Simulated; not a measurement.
# K4HgP2, B3LYP: a self-consistent calculation at fixed positions

Program: an electronic-structure code (development build), plane waves with its own PAW datasets. The cell matches entry 7222949 of the Crystallography Open Database, at 0.979 times its volume per atom.

## Input

Lengths are in Å, energies in eV and positions fractional. Keys for the starting density, mixing and convergence are left out.

```yaml
crystal:
  lattice:
    - [2.815512, 4.876609, 0.0]
    - [-2.815512, 4.876609, 0.0]
    - [0.0, -3.251069, 8.92894]
  atoms:
    - { symbol: K, position: [0.3891, 0.3891, 0.1673] }
    - { symbol: K, position: [0.6109, 0.6109, 0.8327] }
    - { symbol: Hg, position: [0.0, 0.0, 0.0] }
    - { symbol: P, position: [0.0883, 0.0883, 0.2649] }
    - { symbol: P, position: [0.9117, 0.9117, 0.7351] }
    - { symbol: K, position: [0.208, 0.208, 0.624] }
    - { symbol: K, position: [0.792, 0.792, 0.376] }
kpoints:
  mp_grid: { grid: [3, 3, 1], shift: [0, 0, 0] }
magnetization:
  spin_polarized: false
scf:
  occupations: { method: fermi_dirac, width: 0.0195 }
hamiltonian:
  pseudopotentials: { kind: paw }
  xc: b3lyp
total_charge: 1
basis:
  ecutwfc: 420
```

## Result

The hybrid ran on the mesh above. Its free energy and density were then corrected to a 4×4×2 mesh, by adding the change that a BLYP run showed between the two meshes.

- Free energy: -21531.4371 eV per cell, -3075.9196 eV per atom (its zero depends on the PAW datasets)
- Valence electrons: 65
- k-points at the start of the run: 4
- Spin: not polarised

Electrons near each atom are the smooth valence density's integral over a sphere (radii in Å: K 1.40, Hg 1.40, P 1.39). The spheres may overlap, only waves up to 11 Å⁻¹ are summed, and the values aren't ionic charges.

| Atom | Electrons |
|---|---|
| K 1 | 7.82 |
| K 2 | 7.82 |
| Hg 3 | 18.75 |
| P 4 | 4.35 |
| P 5 | 4.35 |
| K 6 | 7.82 |
| K 7 | 7.82 |

Long-wave Fourier components of the smooth valence density, as its integral over the cell times exp(-iG·r), in electrons:

| h k l | d, Å | Re | Im |
|---|---|---|---|
| 0 0 1 | 8.929 | 14.4 | 0.00 |
| 0 1 0 | 4.798 | 15.6 | 0.00 |
| 1 0 0 | 4.798 | 15.6 | 0.00 |
| 1 1 -1 | 4.798 | 15.6 | 0.00 |
| 1 1 0 | 4.582 | 9.93 | 0.00 |
| 0 1 -1 | 4.582 | 9.93 | 0.00 |
| 1 0 -1 | 4.582 | 9.93 | 0.00 |
| 0 0 2 | 4.465 | 2.57 | 0.00 |
| 0 1 1 | 3.942 | 5.94 | 0.00 |
| 1 0 1 | 3.942 | 5.94 | 0.00 |
| 1 1 -2 | 3.942 | 5.96 | 0.00 |
| 0 1 -2 | 3.606 | 31.8 | 0.00 |
| 1 0 -2 | 3.606 | 31.8 | 0.00 |
| 1 1 1 | 3.606 | 31.8 | 0.00 |

This state isn't known to be the ground state.
